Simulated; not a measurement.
# Ba2O4Cl2Rb2, PBE: a self-consistent calculation at fixed positions

Program: an electronic-structure code (development build), plane waves with its own PAW datasets. The cell is a known structure type with other elements put in, at an estimated volume. It was generated, and needn't be a real material.

## Input

Lengths are in Å, energies in eV and positions fractional. Keys for the starting density, mixing and convergence are left out.

```yaml
crystal:
  lattice:
    - [6.204751, 0.0, 0.0]
    - [3.102375, -6.785551, 0.0]
    - [0.0, 0.0, -5.849375]
  atoms:
    - { symbol: Ba, position: [0.8711, 0.2578, 0.75] }
    - { symbol: Ba, position: [0.1289, 0.7422, 0.25] }
    - { symbol: O, position: [0.2839, 0.0, 0.0] }
    - { symbol: O, position: [0.7161, 0.0, 0.5] }
    - { symbol: O, position: [0.7161, 0.0, 0.0] }
    - { symbol: O, position: [0.2839, 0.0, 0.5] }
    - { symbol: Cl, position: [0.2468, 0.5064, 0.75] }
    - { symbol: Cl, position: [0.7532, 0.4936, 0.25] }
    - { symbol: Rb, position: [0.5694, 0.8612, 0.75] }
    - { symbol: Rb, position: [0.4306, 0.1388, 0.25] }
kpoints:
  mp_grid: { grid: [3, 3, 3], shift: [0.0, 0.5, 0.5] }
magnetization:
  spin_polarized: false
scf:
  occupations: { method: cold, width: 0.0326 }
  lower_state_search: "off"
hamiltonian:
  pseudopotentials: { kind: paw }
  xc: pbe
basis:
  ecutwfc: 420
```

## Result

- Free energy: -22861.1798 eV per cell, -2286.1180 eV per atom (its zero depends on the PAW datasets)
- Energy extrapolated to zero smearing: -22861.1798 eV per cell
- Valence electrons: 76
- k-points at the start of the run: 8
- Spin: not polarised

Electrons near each atom are the smooth valence density's integral over a sphere (radii in Å: Ba 1.40, O 0.95, Cl 1.28, Rb 1.40). The spheres may overlap, only waves up to 11 Å⁻¹ are summed, and the values aren't ionic charges.

| Atom | Electrons |
|---|---|
| Ba 1 | 7.30 |
| Ba 2 | 7.30 |
| O 3 | 5.46 |
| O 4 | 5.46 |
| O 5 | 5.46 |
| O 6 | 5.46 |
| Cl 7 | 6.20 |
| Cl 8 | 6.20 |
| Rb 9 | 7.84 |
| Rb 10 | 7.84 |

Long-wave Fourier components of the smooth valence density, as its integral over the cell times exp(-iG·r), in electrons:

| h k l | d, Å | Re | Im |
|---|---|---|---|
| 0 1 0 | 6.786 | 19.7 | 0.00 |
| 1 0 0 | 5.643 | -7.58 | 0.00 |
| 1 1 0 | 5.643 | -7.58 | 0.00 |
| 0 1 1 | 4.431 | 1.85 | 0.00 |
| 0 1 -1 | 4.431 | -1.85 | 0.00 |
| 1 0 1 | 4.061 | -2.51 | 0.00 |
| 1 0 -1 | 4.061 | 2.51 | 0.00 |
| 1 1 1 | 4.061 | 2.51 | 0.00 |
| 1 1 -1 | 4.061 | -2.51 | 0.00 |
| 1 -1 0 | 3.655 | -14.4 | 0.00 |
| 1 2 0 | 3.655 | -14.4 | 0.00 |
| 0 2 0 | 3.393 | 17.4 | 0.00 |
| 2 1 0 | 3.102 | 6.84 | 0.00 |
| 1 2 1 | 3.100 | 20.6 | 0.00 |

This state isn't known to be the ground state.
